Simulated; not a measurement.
# NdO2, r2SCAN with spin-orbit coupling: a self-consistent calculation at fixed positions

Program: an electronic-structure code (development build), plane waves with its own PAW datasets. The cell is a known structure type with other elements put in, at an estimated volume. It was generated, and needn't be a real material.

## Input

Lengths are in Å, energies in eV and positions fractional. Keys for the starting density, mixing and convergence are left out.

```yaml
crystal:
  lattice:
    - [0.0, 2.715912, 2.715912]
    - [2.715912, 0.0, 2.715912]
    - [2.715912, 2.715912, 0.0]
  atoms:
    - { symbol: Nd, position: [0.0, 0.0, 0.0], spin: 3, spin_axis: [0.70711, 0.70711, 0.0] }
    - { symbol: O, position: [0.25, 0.25, 0.25] }
    - { symbol: O, position: [0.75, 0.75, 0.75] }
kpoints:
  mp_grid: { grid: [6, 6, 6], shift: [0.0, 0.0, 0.0] }
magnetization:
  noncollinear: true
  spin_orbit: true
scf:
  occupations: { method: gaussian, width: 0.0224 }
hamiltonian:
  pseudopotentials: { kind: paw_fr }
  xc: r2scan
basis:
  ecutwfc: 500
```

## Result

- Free energy: -8470.4691 eV per cell, -2823.4897 eV per atom (its zero depends on the PAW datasets)
- Energy extrapolated to zero smearing: -8470.4688 eV per cell
- Valence electrons: 26
- k-points at the start of the run: 46
- Spin: spinor wavefunctions
- Total spin moment of the cell: about (1.4, 1.4, 0.0) μB

Electrons near each atom are the smooth valence density's integral over a sphere (radii in Å: Nd 1.40, O 0.95). The spheres may overlap, only waves up to 11 Å⁻¹ are summed, and the values aren't ionic charges. The spin moments are the program's own, under a smooth weight round each atom that overlaps its neighbours', so an atom can show some of a neighbour's spin and they needn't add up to the total.

| Atom | Electrons | Spin moment (x, y, z), μB |
|---|---|---|
| Nd 1 | 11.57 | 1.68, 1.68, 0.00 |
| O 2 | 5.68 | -0.14, -0.14, 0.00 |
| O 3 | 5.68 | -0.14, -0.14, 0.00 |

Long-wave Fourier components of the smooth valence density, as its integral over the cell times exp(-iG·r), in electrons:

| h k l | d, Å | Re | Im |
|---|---|---|---|
| 0 1 0 | 3.136 | 6.87 | 0.00 |
| 1 0 0 | 3.136 | 6.87 | 0.00 |
| 1 1 1 | 3.136 | 6.87 | 0.00 |
| 0 0 1 | 3.136 | 6.87 | 0.00 |
| 0 1 1 | 2.716 | -2.80 | 0.00 |
| 1 0 1 | 2.716 | -2.80 | 0.00 |
| 1 1 0 | 2.716 | -2.85 | 0.00 |
| 1 2 1 | 1.920 | 8.46 | 0.00 |
| 2 1 1 | 1.920 | 8.46 | 0.00 |
| 0 1 -1 | 1.920 | 8.46 | 0.00 |
| 1 0 -1 | 1.920 | 8.46 | 0.00 |
| 1 1 2 | 1.920 | 8.41 | 0.00 |
| 1 -1 0 | 1.920 | 8.45 | 0.00 |
| 0 2 1 | 1.638 | 1.53 | 0.00 |

A later search on this cell and these settings reached a lower state, so the state above isn't the ground state. An open f shell has many self-consistent states, and a run often ends in a higher one.
